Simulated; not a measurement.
# Pr2K2Te4, PBE: a self-consistent calculation at fixed positions

Program: an electronic-structure code (development build), plane waves with its own PAW datasets. The cell is strained, with displaced atoms. It was generated, and needn't be a real material.

## Input

Lengths are in Å, energies in eV and positions fractional. Keys for the starting density, mixing and convergence are left out.

```yaml
crystal:
  lattice:
    - [6.958173, 3.898341, 0.040281]
    - [-2.324382, 3.906986, 0.039745]
    - [0.002969, -2.521753, 7.934123]
  atoms:
    - { symbol: Pr, position: [0.004008, 0.046986, 0.986549] }
    - { symbol: Pr, position: [0.485322, 0.483924, 0.983781] }
    - { symbol: K, position: [0.240117, 0.74278, 0.497006] }
    - { symbol: K, position: [0.749572, 0.224542, 0.498807] }
    - { symbol: Te, position: [0.121706, 0.404783, 0.771172] }
    - { symbol: Te, position: [0.631582, 0.878691, 0.780147] }
    - { symbol: Te, position: [0.350155, 0.097516, 0.226802] }
    - { symbol: Te, position: [0.854362, 0.620773, 0.217452] }
kpoints:
  mp_grid: { grid: [3, 4, 3], shift: [0.5, 0.5, 0.0] }
magnetization:
  spin_polarized: false
scf:
  occupations: { method: fermi_dirac }
  lower_state_search: "off"
hamiltonian:
  pseudopotentials: { kind: paw }
  xc: pbe
basis:
  ecutwfc: 420
```

## Result

- Free energy: -44874.1119 eV per cell, -5609.2640 eV per atom (its zero depends on the PAW datasets)
- Energy extrapolated to zero smearing: -44873.5784 eV per cell
- Valence electrons: 108
- k-points at the start of the run: 18
- Spin: not polarised

Electrons near each atom are the smooth valence density's integral over a sphere (radii in Å: Pr 1.40, K 1.40, Te 1.40). The spheres may overlap, only waves up to 11 Å⁻¹ are summed, and the values aren't ionic charges.

| Atom | Electrons |
|---|---|
| Pr 1 | 10.38 |
| Pr 2 | 10.35 |
| K 3 | 7.87 |
| K 4 | 7.86 |
| Te 5 | 14.27 |
| Te 6 | 14.23 |
| Te 7 | 14.20 |
| Te 8 | 14.19 |

Long-wave Fourier components of the smooth valence density, as its integral over the cell times exp(-iG·r), in electrons:

| h k l | d, Å | Re | Im |
|---|---|---|---|
| 0 0 1 | 7.960 | 16.1 | 1.88 |
| 1 0 0 | 7.878 | 1.49 | -0.87 |
| 1 0 -1 | 6.089 | 0.52 | -0.24 |
| 1 0 1 | 5.211 | -1.04 | 0.37 |
| 0 1 0 | 4.390 | 0.30 | -0.25 |
| 0 1 -1 | 4.349 | -1.24 | 0.74 |
| 0 0 2 | 3.980 | -16.4 | 2.58 |
| 1 -1 0 | 3.945 | 1.47 | 2.67 |
| 2 0 0 | 3.939 | -4.28 | -0.71 |
| 1 1 -1 | 3.841 | 2.58 | -3.64 |
| 1 0 -2 | 3.796 | -0.50 | 1.26 |
| 1 -1 1 | 3.775 | -18.1 | -0.83 |
| 2 0 -1 | 3.769 | -18.1 | -5.41 |
| 1 1 0 | 3.733 | -18.0 | -2.09 |

This state isn't known to be the ground state.
